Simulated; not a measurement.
# SrCoO3, r2SCAN: a self-consistent calculation at fixed positions

Program: an electronic-structure code (development build), plane waves with its own PAW datasets. The cell matches entry 1551939 of the Crystallography Open Database, at 0.975 times its volume per atom.

## Input

Lengths are in Å, energies in eV and positions fractional. Keys for the starting density, mixing and convergence are left out.

```yaml
crystal:
  lattice:
    - [3.796478, 0.0, 0.0]
    - [0.0, 3.796478, 0.0]
    - [0.0, 0.0, 3.796478]
  atoms:
    - { symbol: Sr, position: [0.0, 0.0, 0.0] }
    - { symbol: Co, position: [0.5, 0.5, 0.5] }
    - { symbol: O, position: [0.5, 0.5, 0.0] }
    - { symbol: O, position: [0.0, 0.5, 0.5] }
    - { symbol: O, position: [0.5, 0.0, 0.5] }
kpoints:
  mp_grid: { grid: [5, 5, 5], shift: [0.5, 0.5, 0.5] }
magnetization:
  spin_polarized: false
scf:
  occupations: { method: cold, width: 0.0343 }
  lower_state_search: "off"
hamiltonian:
  pseudopotentials: { kind: paw }
  xc: r2scan
basis:
  ecutwfc: 500
```

## Result

- Free energy: -10393.7817 eV per cell, -2078.7563 eV per atom (its zero depends on the PAW datasets)
- Energy extrapolated to zero smearing: -10393.7805 eV per cell
- Valence electrons: 45
- k-points at the start of the run: 10
- Spin: not polarised

Electrons near each atom are the smooth valence density's integral over a sphere (radii in Å: Sr 1.40, Co 1.39, O 0.95). The spheres may overlap, only waves up to 11 Å⁻¹ are summed, and the values aren't ionic charges.

| Atom | Electrons |
|---|---|
| Sr 1 | 8.11 |
| Co 2 | 17.82 |
| O 3 | 5.69 |
| O 4 | 5.69 |
| O 5 | 5.69 |

Long-wave Fourier components of the smooth valence density, as its integral over the cell times exp(-iG·r), in electrons:

| h k l | d, Å | Re | Im |
|---|---|---|---|
| 0 0 1 | 3.796 | -12.7 | 0.00 |
| 0 1 0 | 3.796 | -12.7 | 0.00 |
| 1 0 0 | 3.796 | -12.7 | 0.00 |
| 0 1 1 | 2.684 | 11.5 | 0.00 |
| 0 1 -1 | 2.684 | 11.5 | 0.00 |
| 1 0 1 | 2.684 | 11.5 | 0.00 |
| 1 0 -1 | 2.684 | 11.5 | 0.00 |
| 1 1 0 | 2.684 | 11.5 | 0.00 |
| 1 -1 0 | 2.684 | 11.5 | 0.00 |
| 1 1 1 | 2.192 | 2.81 | 0.00 |
| 1 1 -1 | 2.192 | 2.81 | 0.00 |
| 1 -1 1 | 2.192 | 2.81 | 0.00 |
| 1 -1 -1 | 2.192 | 2.81 | 0.00 |
| 0 0 2 | 1.898 | 19.4 | 0.00 |

This state isn't known to be the ground state.
